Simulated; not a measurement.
# HgSi2S4, PBE: a self-consistent calculation at fixed positions

Program: an electronic-structure code (development build), plane waves with its own PAW datasets. The cell is a known structure type with other elements put in, at an estimated volume. It was generated, and needn't be a real material.

## Input

Lengths are in Å, energies in eV and positions fractional. Keys for the starting density, mixing and convergence are left out.

```yaml
crystal:
  lattice:
    - [0.0, 5.426813, 0.0]
    - [5.426813, 0.0, 0.0]
    - [2.713406, 2.713406, -5.041758]
  atoms:
    - { symbol: Hg, position: [0.0, 0.0, 0.0] }
    - { symbol: Si, position: [0.5, 0.5, 0.0] }
    - { symbol: Si, position: [0.75, 0.25, 0.5] }
    - { symbol: S, position: [0.4049, 0.4092, 0.7252] }
    - { symbol: S, position: [0.5908, 0.1301, 0.2748] }
    - { symbol: S, position: [0.8699, 0.8656, 0.7252] }
    - { symbol: S, position: [0.1344, 0.5951, 0.2748] }
kpoints:
  mp_grid: { grid: [4, 4, 4], shift: [0.0, 0.0, 0.0] }
magnetization:
  spin_polarized: false
scf:
  occupations: { method: fermi_dirac, width: 0.053 }
  lower_state_search: "off"
hamiltonian:
  pseudopotentials: { kind: paw }
  xc: pbe
basis:
  ecutwfc: 420
```

## Result

- Free energy: -18693.3053 eV per cell, -2670.4722 eV per atom (its zero depends on the PAW datasets)
- Energy extrapolated to zero smearing: -18693.2674 eV per cell
- Valence electrons: 52
- k-points at the start of the run: 14
- Spin: not polarised

Electrons near each atom are the smooth valence density's integral over a sphere (radii in Å: Hg 1.40, Si 1.40, S 1.32). The spheres may overlap, only waves up to 11 Å⁻¹ are summed, and the values aren't ionic charges.

| Atom | Electrons |
|---|---|
| Hg 1 | 18.73 |
| Si 2 | 3.61 |
| Si 3 | 3.61 |
| S 4 | 5.44 |
| S 5 | 5.44 |
| S 6 | 5.44 |
| S 7 | 5.44 |

Long-wave Fourier components of the smooth valence density, as its integral over the cell times exp(-iG·r), in electrons:

| h k l | d, Å | Re | Im |
|---|---|---|---|
| 0 0 1 | 5.042 | 13.8 | 0.00 |
| 0 1 0 | 4.779 | 12.6 | -2.08 |
| 0 1 1 | 4.779 | 12.6 | 2.08 |
| 1 0 0 | 4.779 | 12.6 | 2.08 |
| 1 0 1 | 4.779 | 12.6 | -2.08 |
| 1 -1 0 | 3.837 | 14.9 | 0.00 |
| 1 1 1 | 3.837 | 14.9 | 0.00 |
| 1 1 0 | 3.054 | 14.7 | 10.5 |
| 1 1 2 | 3.054 | 14.7 | -10.5 |
| 1 -1 1 | 3.054 | 14.7 | 10.5 |
| 1 -1 -1 | 3.054 | 14.7 | -10.5 |
| 0 1 2 | 2.857 | 12.2 | -0.81 |
| 1 0 2 | 2.857 | 12.2 | 0.81 |
| 0 1 -1 | 2.857 | 12.2 | 0.81 |

This state isn't known to be the ground state.
